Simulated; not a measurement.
# I4GaCuAl4Cl3, a composed functional: a self-consistent calculation at fixed positions

Program: an electronic-structure code (development build), plane waves with its own PAW datasets. The cell is a stack of two films. It was generated, and needn't be a real material.

## Input

Lengths are in Å, energies in eV and positions fractional. Keys for the starting density, mixing and convergence are left out.

```yaml
crystal:
  lattice:
    - [5.132542, 0.007877, 0.015777]
    - [2.582541, 10.553761, 0.063497]
    - [0.022999, 0.039244, 7.540777]
  atoms:
    - { symbol: I, position: [0.614888, 0.177163, 0.033458] }
    - { symbol: I, position: [0.398699, 0.557385, 0.188084] }
    - { symbol: I, position: [0.181668, 0.955502, 0.28917] }
    - { symbol: I, position: [0.105214, 0.298383, 0.470558] }
    - { symbol: Ga, position: [0.913191, 0.154512, 0.371911] }
    - { symbol: Cu, position: [0.658805, 0.501766, 0.533062] }
    - { symbol: Al, position: [0.960004, 0.146267, 0.832891] }
    - { symbol: Al, position: [0.352963, 0.370335, 0.732593] }
    - { symbol: Cl, position: [0.838629, 0.383854, 0.86034] }
    - { symbol: Cl, position: [0.494182, 0.10546, 0.699753] }
    - { symbol: Al, position: [0.679271, 0.585853, 0.815976] }
    - { symbol: Al, position: [0.627365, 0.882159, 0.673956] }
    - { symbol: Cl, position: [0.142051, 0.745893, 0.738141] }
kpoints:
  mp_grid: { grid: [4, 2, 3], shift: [0.5, 0.5, 0.5] }
magnetization:
  spin_polarized: false
scf:
  occupations: { method: fermi_dirac }
  lower_state_search: "off"
hamiltonian:
  pseudopotentials: { kind: paw }
  xc: { exchange: slater, correlation: pbe }
basis:
  ecutwfc: 420
```

## Result

- Free energy: -44448.0700 eV per cell, -3419.0823 eV per atom (its zero depends on the PAW datasets)
- Energy extrapolated to zero smearing: -44447.9941 eV per cell
- Valence electrons: 133
- k-points at the start of the run: 12
- Spin: not polarised

Electrons near each atom are the smooth valence density's integral over a sphere (radii in Å: I 1.40, Ga 1.40, Cu 1.40, Al 1.40, Cl 1.28). The spheres may overlap, only waves up to 11 Å⁻¹ are summed, and the values aren't ionic charges.

| Atom | Electrons |
|---|---|
| I 1 | 15.22 |
| I 2 | 14.97 |
| I 3 | 15.10 |
| I 4 | 15.33 |
| Ga 5 | 12.42 |
| Cu 6 | 18.26 |
| Al 7 | 2.13 |
| Al 8 | 1.84 |
| Cl 9 | 6.31 |
| Cl 10 | 6.23 |
| Al 11 | 1.96 |
| Al 12 | 1.65 |
| Cl 13 | 6.05 |

Long-wave Fourier components of the smooth valence density, as its integral over the cell times exp(-iG·r), in electrons:

| h k l | d, Å | Re | Im |
|---|---|---|---|
| 0 1 0 | 10.549 | -9.23 | -32.4 |
| 0 0 1 | 7.540 | -21.7 | -15.1 |
| 0 1 1 | 6.165 | 7.56 | -3.89 |
| 0 1 -1 | 6.104 | 12.2 | 15.2 |
| 0 2 0 | 5.275 | 12.3 | -15.8 |
| 1 1 0 | 4.990 | 33.9 | -19.6 |
| 1 0 0 | 4.984 | -4.90 | 1.70 |
| 0 2 1 | 4.343 | -17.6 | -24.9 |
| 0 2 -1 | 4.301 | -1.16 | 1.19 |
| 1 1 1 | 4.178 | -3.38 | 11.2 |
| 1 0 1 | 4.164 | -34.8 | -2.43 |
| 1 2 0 | 4.152 | -7.88 | 21.8 |
| 1 0 -1 | 4.151 | -1.14 | 5.94 |
| 1 1 -1 | 4.146 | 10.0 | 56.8 |

This state isn't known to be the ground state.
